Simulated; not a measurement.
# Pd4Hg2La4, PBE: a self-consistent calculation at fixed positions

Program: an electronic-structure code (development build), plane waves with its own PAW datasets. The cell is a known structure type with other elements put in, then strained and with its atoms displaced. It was generated, and needn't be a real material.

## Input

Lengths are in Å, energies in eV and positions fractional. Keys for the starting density, mixing and convergence are left out.

```yaml
crystal:
  lattice:
    - [7.916984, 0.058153, 0.070462]
    - [0.058153, 8.239516, -0.213481]
    - [0.03486, -0.105617, 4.006629]
  atoms:
    - { symbol: Pd, position: [0.376431, 0.875247, 0.995468] }
    - { symbol: Pd, position: [0.127922, 0.375244, 0.006023] }
    - { symbol: Pd, position: [0.62196, 0.120741, 0.993316] }
    - { symbol: Pd, position: [0.879647, 0.618984, 0.995959] }
    - { symbol: Hg, position: [0.99891, 0.995272, 0.003618] }
    - { symbol: Hg, position: [0.505769, 0.494695, 0.996612] }
    - { symbol: La, position: [0.171925, 0.677428, 0.496949] }
    - { symbol: La, position: [0.32168, 0.180308, 0.507963] }
    - { symbol: La, position: [0.811349, 0.31287, 0.491686] }
    - { symbol: La, position: [0.685963, 0.816754, 0.50754] }
kpoints:
  mp_grid: { grid: [3, 3, 5], shift: [0.5, 0.5, 0.5] }
magnetization:
  spin_polarized: false
scf:
  occupations: { method: fermi_dirac }
  lower_state_search: "off"
hamiltonian:
  pseudopotentials: { kind: paw }
  xc: pbe
basis:
  ecutwfc: 420
```

## Result

- Free energy: -80526.5120 eV per cell, -8052.6512 eV per atom (its zero depends on the PAW datasets)
- Energy extrapolated to zero smearing: -80526.3943 eV per cell
- Valence electrons: 156
- k-points at the start of the run: 23
- Spin: not polarised

Electrons near each atom are the smooth valence density's integral over a sphere (radii in Å: Pd 1.40, Hg 1.40, La 1.40). The spheres may overlap, only waves up to 11 Å⁻¹ are summed, and the values aren't ionic charges.

| Atom | Electrons |
|---|---|
| Pd 1 | 17.25 |
| Pd 2 | 17.28 |
| Pd 3 | 17.30 |
| Pd 4 | 17.29 |
| Hg 5 | 18.55 |
| Hg 6 | 18.55 |
| La 7 | 8.18 |
| La 8 | 8.20 |
| La 9 | 8.19 |
| La 10 | 8.19 |

Long-wave Fourier components of the smooth valence density, as its integral over the cell times exp(-iG·r), in electrons:

| h k l | d, Å | Re | Im |
|---|---|---|---|
| 0 1 0 | 8.230 | -0.07 | -0.37 |
| 1 0 0 | 7.915 | -0.01 | 0.70 |
| 1 1 0 | 5.749 | -3.52 | 1.85 |
| 1 -1 0 | 5.663 | -3.29 | -2.03 |
| 0 2 0 | 4.115 | 16.6 | 1.37 |
| 0 0 1 | 4.002 | 62.8 | 0.95 |
| 2 0 0 | 3.958 | 16.1 | -1.30 |
| 0 1 -1 | 3.676 | 0.48 | -0.59 |
| 1 2 0 | 3.674 | 23.0 | 0.16 |
| 1 -2 0 | 3.629 | -22.6 | 1.72 |
| 1 0 1 | 3.598 | -0.81 | -2.04 |
| 2 1 0 | 3.588 | -22.2 | 2.53 |
| 2 -1 0 | 3.546 | 22.6 | 0.27 |
| 1 0 -1 | 3.546 | 0.29 | 1.49 |

This state isn't known to be the ground state.
